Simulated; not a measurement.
# Zn4Cu4F16, PBE +U: a self-consistent calculation at fixed positions

Program: an electronic-structure code (development build), plane waves with its own PAW datasets. The cell is a slab in vacuum. It was generated, and needn't be a real material.

## Input

Lengths are in Å, energies in eV and positions fractional. Keys for the starting density, mixing and convergence are left out.

```yaml
crystal:
  lattice:
    - [5.081728, 0.0, 0.0]
    - [0.184631, 5.096512, 0.0]
    - [0.0, 0.0, 22.095382]
  atoms:
    - { symbol: Zn, position: [0.44128, 0.38096, 0.086592] }
    - { symbol: Zn, position: [0.958517, 0.898434, 0.323329] }
    - { symbol: Zn, position: [0.982786, 0.928977, 0.084392] }
    - { symbol: Zn, position: [0.469608, 0.392001, 0.323679] }
    - { symbol: Cu, position: [0.934389, 0.407821, 0.200757], spin: 1.0 }
    - { symbol: Cu, position: [0.476882, 0.857851, 0.440474], spin: 1.0 }
    - { symbol: Cu, position: [0.414436, 0.886178, 0.200377], spin: 1.0 }
    - { symbol: Cu, position: [0.95248, 0.376525, 0.44798], spin: 1.0 }
    - { symbol: F, position: [0.12942, 0.61055, 0.139695] }
    - { symbol: F, position: [0.603929, 0.073284, 0.378107] }
    - { symbol: F, position: [0.665519, 0.779616, 0.143436] }
    - { symbol: F, position: [0.131879, 0.242158, 0.373842] }
    - { symbol: F, position: [0.775591, 0.218884, 0.139114] }
    - { symbol: F, position: [0.295715, 0.708124, 0.374434] }
    - { symbol: F, position: [0.271968, 0.100363, 0.141786] }
    - { symbol: F, position: [0.789086, 0.610989, 0.365606] }
    - { symbol: F, position: [0.76465, 0.605576, 0.033499] }
    - { symbol: F, position: [0.276339, 0.091899, 0.260374] }
    - { symbol: F, position: [0.26491, 0.74394, 0.025693] }
    - { symbol: F, position: [0.764875, 0.224467, 0.253389] }
    - { symbol: F, position: [0.110006, 0.255595, 0.02961] }
    - { symbol: F, position: [0.674165, 0.70969, 0.265715] }
    - { symbol: F, position: [0.635884, 0.119013, 0.026442] }
    - { symbol: F, position: [0.11228, 0.594361, 0.263736] }
kpoints:
  mp_grid: { grid: [4, 4, 1], shift: [0.0, 0.0, 0.0] }
magnetization:
  spin_polarized: true
scf:
  occupations: { method: gaussian, width: 0.0169 }
hamiltonian:
  pseudopotentials: { kind: paw }
  xc: pbe
  hubbard:
    sites: [{ species: Cu, l: d, u_eff: 2.01 }]
    projectors: all-electron-ortho-atomic
basis:
  ecutwfc: 420
```

## Result

- Free energy: -52697.1506 eV per cell, -2195.7146 eV per atom (its zero depends on the PAW datasets)
- Energy extrapolated to zero smearing: -52697.1489 eV per cell
- Valence electrons: 236
- k-points at the start of the run: 10
- Spin: collinear

Electrons near each atom are the smooth valence density's integral over a sphere (radii in Å: Zn 1.40, Cu 1.40, F 0.96). The spheres may overlap, only waves up to 11 Å⁻¹ are summed, and the values aren't ionic charges. The spin moments are the program's own, from other spheres that don't overlap.

| Atom | Electrons | Spin moment, μB |
|---|---|---|
| Zn 1 | 10.89 | 0.00 |
| Zn 2 | 11.04 | 0.00 |
| Zn 3 | 11.03 | -0.01 |
| Zn 4 | 10.91 | 0.00 |
| Cu 5 | 19.26 | 0.59 |
| Cu 6 | 18.49 | -0.04 |
| Cu 7 | 19.15 | 0.65 |
| Cu 8 | 18.04 | 0.00 |
| F 9 | 6.69 | 0.03 |
| F 10 | 6.70 | 0.00 |
| F 11 | 6.71 | 0.05 |
| F 12 | 6.66 | 0.00 |
| F 13 | 6.72 | 0.04 |
| F 14 | 6.70 | -0.01 |
| F 15 | 6.76 | 0.06 |
| F 16 | 6.69 | 0.00 |
| F 17 | 6.44 | -0.54 |
| F 18 | 6.71 | 0.05 |
| F 19 | 6.49 | -0.41 |
| F 20 | 6.74 | 0.06 |
| F 21 | 6.50 | -0.39 |
| F 22 | 6.67 | 0.04 |
| F 23 | 6.50 | -0.40 |
| F 24 | 6.69 | 0.04 |

Long-wave Fourier components of the smooth valence density, as its integral over the cell times exp(-iG·r), in electrons:

| h k l | d, Å | Re | Im |
|---|---|---|---|
| 0 0 1 | 22.095 | 9.84 | -157 |
| 0 0 2 | 11.048 | -12.5 | -4.71 |
| 0 0 3 | 7.365 | -1.06 | -46.0 |
| 0 0 4 | 5.524 | -5.88 | 13.9 |
| 0 1 0 | 5.096 | -0.05 | 1.34 |
| 1 0 0 | 5.078 | 3.37 | 1.26 |
| 0 1 1 | 4.966 | 6.18 | -4.12 |
| 0 1 -1 | 4.966 | 1.53 | -3.53 |
| 1 0 1 | 4.949 | 4.11 | -5.64 |
| 1 0 -1 | 4.949 | 3.08 | -1.26 |
| 0 1 2 | 4.628 | -4.37 | -6.69 |
| 0 1 -2 | 4.628 | 4.73 | 0.34 |
| 1 0 2 | 4.614 | -3.77 | -4.94 |
| 1 0 -2 | 4.614 | 1.70 | 5.45 |

This state isn't known to be the ground state.
